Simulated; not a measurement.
# Mg2Fe4O8, a composed functional: a self-consistent calculation at fixed positions

Program: an electronic-structure code (development build), plane waves with its own PAW datasets. The cell is a known structure type with other elements put in, then strained and with its atoms displaced. It was generated, and needn't be a real material.

## Input

Lengths are in Å, energies in eV and positions fractional. Keys for the starting density, mixing and convergence are left out.

```yaml
crystal:
  lattice:
    - [0.097979, 5.636931, 0.015342]
    - [5.692845, 0.097979, 0.024671]
    - [2.875415, 2.85502, -4.512031]
  atoms:
    - { symbol: Mg, position: [0.987168, 0.978418, 0.006156] }
    - { symbol: Mg, position: [0.772727, 0.277291, 0.454538] }
    - { symbol: Fe, position: [0.908825, 0.603729, 0.748714], spin: 4.0 }
    - { symbol: Fe, position: [0.387799, 0.599105, 0.276057], spin: -4.0 }
    - { symbol: Fe, position: [0.376154, 0.631289, 0.740645], spin: -4.0 }
    - { symbol: Fe, position: [0.355781, 0.110452, 0.259666], spin: -4.0 }
    - { symbol: O, position: [0.62184, 0.361333, 0.239935] }
    - { symbol: O, position: [0.145731, 0.352221, 0.769725] }
    - { symbol: O, position: [0.102672, 0.367568, 0.280812] }
    - { symbol: O, position: [0.147602, 0.838208, 0.781291] }
    - { symbol: O, position: [0.123947, 0.87999, 0.288626] }
    - { symbol: O, position: [0.602025, 0.326388, 0.781375] }
    - { symbol: O, position: [0.582915, 0.805706, 0.277522] }
    - { symbol: O, position: [0.610019, 0.900063, 0.785134] }
kpoints:
  mp_grid: { grid: [4, 4, 4], shift: [0.0, 0.5, 0.0] }
magnetization:
  spin_polarized: true
scf:
  occupations: { method: methfessel_paxton, width: 0.0655 }
hamiltonian:
  pseudopotentials: { kind: paw }
  xc:
    exchange: { pbe: { weight: 1.0, kappa: 1.132, mu: 0.1907 } }
    correlation: pbesol
basis:
  ecutwfc: 420
```

## Result

- Free energy: -26288.4778 eV per cell, -1877.7484 eV per atom (its zero depends on the PAW datasets)
- Energy extrapolated to zero smearing: -26288.4777 eV per cell
- Valence electrons: 132
- k-points at the start of the run: 32
- Spin: collinear
- Total spin moment of the cell: about -6.3 μB

Electrons near each atom are the smooth valence density's integral over a sphere (radii in Å: Mg 1.40, Fe 1.40, O 0.95). The spheres may overlap, only waves up to 11 Å⁻¹ are summed, and the values aren't ionic charges. The spin moments are the program's own, from other spheres that don't overlap.

| Atom | Electrons | Spin moment, μB |
|---|---|---|
| Mg 1 | 10.32 | 0.00 |
| Mg 2 | 11.62 | 0.00 |
| Fe 3 | 15.55 | 3.38 |
| Fe 4 | 16.69 | -2.31 |
| Fe 5 | 16.22 | -2.54 |
| Fe 6 | 16.06 | -3.08 |
| O 7 | 5.78 | -0.06 |
| O 8 | 5.74 | 0.05 |
| O 9 | 5.79 | -0.15 |
| O 10 | 5.82 | -0.10 |
| O 11 | 5.73 | -0.04 |
| O 12 | 5.62 | -0.03 |
| O 13 | 5.85 | -0.18 |
| O 14 | 5.56 | 0.00 |

Long-wave Fourier components of the smooth valence density, as its integral over the cell times exp(-iG·r), in electrons:

| h k l | d, Å | Re | Im |
|---|---|---|---|
| 0 1 0 | 4.838 | -13.7 | 9.54 |
| 0 1 1 | 4.801 | -8.17 | -10.0 |
| 1 0 0 | 4.796 | -9.86 | -15.3 |
| 1 0 1 | 4.774 | -5.51 | 14.8 |
| 0 0 1 | 4.532 | -2.56 | -2.37 |
| 1 1 1 | 4.075 | -10.1 | 1.18 |
| 1 -1 0 | 3.936 | -3.71 | -0.23 |
| 1 1 0 | 3.045 | 14.6 | -2.65 |
| 1 1 2 | 3.015 | 14.1 | 4.77 |
| 1 -1 1 | 2.975 | 11.5 | -10.8 |
| 1 -1 -1 | 2.968 | 14.1 | 4.91 |
| 0 2 1 | 2.845 | 13.4 | 1.55 |
| 2 0 1 | 2.817 | 13.5 | -1.52 |
| 0 1 -1 | 2.678 | 24.2 | 18.3 |

A later search on this cell and these settings reached a state 12 meV per atom lower, so the state above isn't the ground state.
